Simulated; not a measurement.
# Re2, a composed functional: a self-consistent calculation at fixed positions

Program: an electronic-structure code (development build), plane waves with its own PAW datasets. The cell is a known structure type with other elements put in, then strained and with its atoms displaced. It was generated, and needn't be a real material.

## Input

Lengths are in Å, energies in eV and positions fractional. Keys for the starting density, mixing and convergence are left out.

```yaml
crystal:
  lattice:
    - [1.390794, 2.407384, -0.002491]
    - [-1.389832, 2.406829, 0.000663]
    - [-0.004945, -0.001654, 4.360126]
  atoms:
    - { symbol: Re, position: [0.498591, 0.296675, 0.334094], spin: 2.0 }
    - { symbol: Re, position: [0.544347, 0.687304, 0.827452], spin: 2.0 }
kpoints:
  mp_grid: { grid: [5, 5, 3], shift: [0, 0, 0] }
magnetization:
  spin_polarized: true
scf:
  occupations: { method: fermi_dirac }
hamiltonian:
  pseudopotentials: { kind: paw }
  xc:
    exchange: hjs_pbesol
    correlation: pbesol
    exx: { coeff: 0.339, omega: 0.252 }
basis:
  ecutwfc: 420
```

## Result

The hybrid ran on the mesh above. Its free energy and density were then corrected to a 7×7×4 mesh, by adding the change that a PBEsol run showed between the two meshes.

- Free energy: -21568.0265 eV per cell, -10784.0133 eV per atom (its zero depends on the PAW datasets)
- Valence electrons: 30
- k-points at the start of the run: 38
- Spin: collinear, with every site's spin moment under 0.01 μB

Electrons near each atom are the smooth valence density's integral over a sphere (radii in Å: Re 1.40). The spheres may overlap, only waves up to 11 Å⁻¹ are summed, and the values aren't ionic charges.

| Atom | Electrons |
|---|---|
| Re 1 | 14.10 |
| Re 2 | 14.10 |

Long-wave Fourier components of the smooth valence density, as its integral over the cell times exp(-iG·r), in electrons:

| h k l | d, Å | Re | Im |
|---|---|---|---|
| 0 0 1 | 4.360 | -0.41 | 0.23 |
| 1 0 0 | 2.408 | -12.2 | 1.65 |
| 0 1 0 | 2.407 | -4.21 | -0.21 |
| 1 1 0 | 2.407 | 2.52 | -0.21 |
| 0 0 2 | 2.180 | -5.54 | 8.92 |
| 1 0 -1 | 2.110 | 1.54 | 0.60 |
| 0 1 1 | 2.109 | -8.21 | 4.04 |
| 1 1 -1 | 2.108 | -8.80 | -3.96 |
| 1 1 1 | 2.107 | 7.92 | -5.33 |
| 0 1 -1 | 2.106 | 7.87 | 4.91 |
| 1 0 1 | 2.106 | -0.97 | 0.72 |
| 1 0 -2 | 1.618 | 3.47 | 4.20 |
| 0 1 2 | 1.617 | 1.13 | -1.64 |
| 1 1 -2 | 1.617 | -0.46 | -0.62 |

This state isn't known to be the ground state.
